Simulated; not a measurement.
# K2LiAs6Ti, r2SCAN: a self-consistent calculation at fixed positions

Program: an electronic-structure code (development build), plane waves with its own PAW datasets. The cell is a known structure type with other elements put in, at an estimated volume. It was generated, and needn't be a real material.

## Input

Lengths are in Å, energies in eV and positions fractional. Keys for the starting density, mixing and convergence are left out.

```yaml
crystal:
  lattice:
    - [0.0, 4.68334737, 4.68334737]
    - [4.68334737, 0.0, 4.68334737]
    - [4.68334737, 4.68334737, 0.0]
  atoms:
    - { symbol: K, position: [0.25, 0.25, 0.25], spin: 0.0 }
    - { symbol: K, position: [0.75, 0.75, 0.75], spin: 0.0 }
    - { symbol: Li, position: [0.5, 0.5, 0.5], spin: 0.0 }
    - { symbol: As, position: [0.76, 0.24, 0.24], spin: 0.0 }
    - { symbol: As, position: [0.24, 0.76, 0.24], spin: 0.0 }
    - { symbol: As, position: [0.24, 0.76, 0.76], spin: 0.0 }
    - { symbol: As, position: [0.76, 0.24, 0.76], spin: 0.0 }
    - { symbol: As, position: [0.24, 0.24, 0.76], spin: 0.0 }
    - { symbol: As, position: [0.76, 0.76, 0.24], spin: 0.0 }
    - { symbol: Ti, position: [0.0, 0.0, 0.0], spin: 1.0 }
kpoints:
  mp_grid: { grid: [4, 4, 4], shift: [0.0, 0.0, 0.0] }
magnetization:
  spin_polarized: true
scf:
  occupations: { method: gaussian, width: 0.0168 }
hamiltonian:
  pseudopotentials: { kind: paw }
  xc: r2scan
basis:
  ecutwfc: 500
```

## Result

- Free energy: -34981.0926 eV per cell, -3498.1093 eV per atom (its zero depends on the PAW datasets)
- Energy extrapolated to zero smearing: -34981.0919 eV per cell
- Valence electrons: 123
- k-points at the start of the run: 8
- Spin: collinear, with every site's spin moment under 0.01 μB

Electrons near each atom are the smooth valence density's integral over a sphere (radii in Å: K 1.40, Li 1.40, As 1.40, Ti 1.40). The spheres may overlap, only waves up to 11 Å⁻¹ are summed, and the values aren't ionic charges.

| Atom | Electrons |
|---|---|
| K 1 | 7.90 |
| K 2 | 7.90 |
| Li 3 | 3.36 |
| As 4 | 14.04 |
| As 5 | 14.04 |
| As 6 | 14.04 |
| As 7 | 14.04 |
| As 8 | 14.04 |
| As 9 | 14.04 |
| Ti 10 | 12.29 |

Long-wave Fourier components of the smooth valence density, as its integral over the cell times exp(-iG·r), in electrons:

| h k l | d, Å | Re | Im |
|---|---|---|---|
| 0 1 0 | 5.408 | 12.5 | 0.00 |
| 1 0 0 | 5.408 | 12.5 | 0.00 |
| 1 1 1 | 5.408 | 12.5 | 0.00 |
| 0 0 1 | 5.408 | 12.5 | 0.00 |
| 0 1 1 | 4.683 | 23.6 | 0.00 |
| 1 0 1 | 4.683 | 23.6 | 0.00 |
| 1 1 0 | 4.683 | 23.6 | 0.00 |
| 1 -1 0 | 3.312 | -0.10 | 0.00 |
| 0 1 -1 | 3.312 | -0.10 | 0.00 |
| 1 0 -1 | 3.312 | -0.10 | 0.00 |
| 1 2 1 | 3.312 | -0.10 | 0.00 |
| 2 1 1 | 3.312 | -0.10 | 0.00 |
| 1 1 2 | 3.312 | -0.10 | 0.00 |
| 0 2 1 | 2.824 | 4.00 | 0.00 |

This state isn't known to be the ground state.
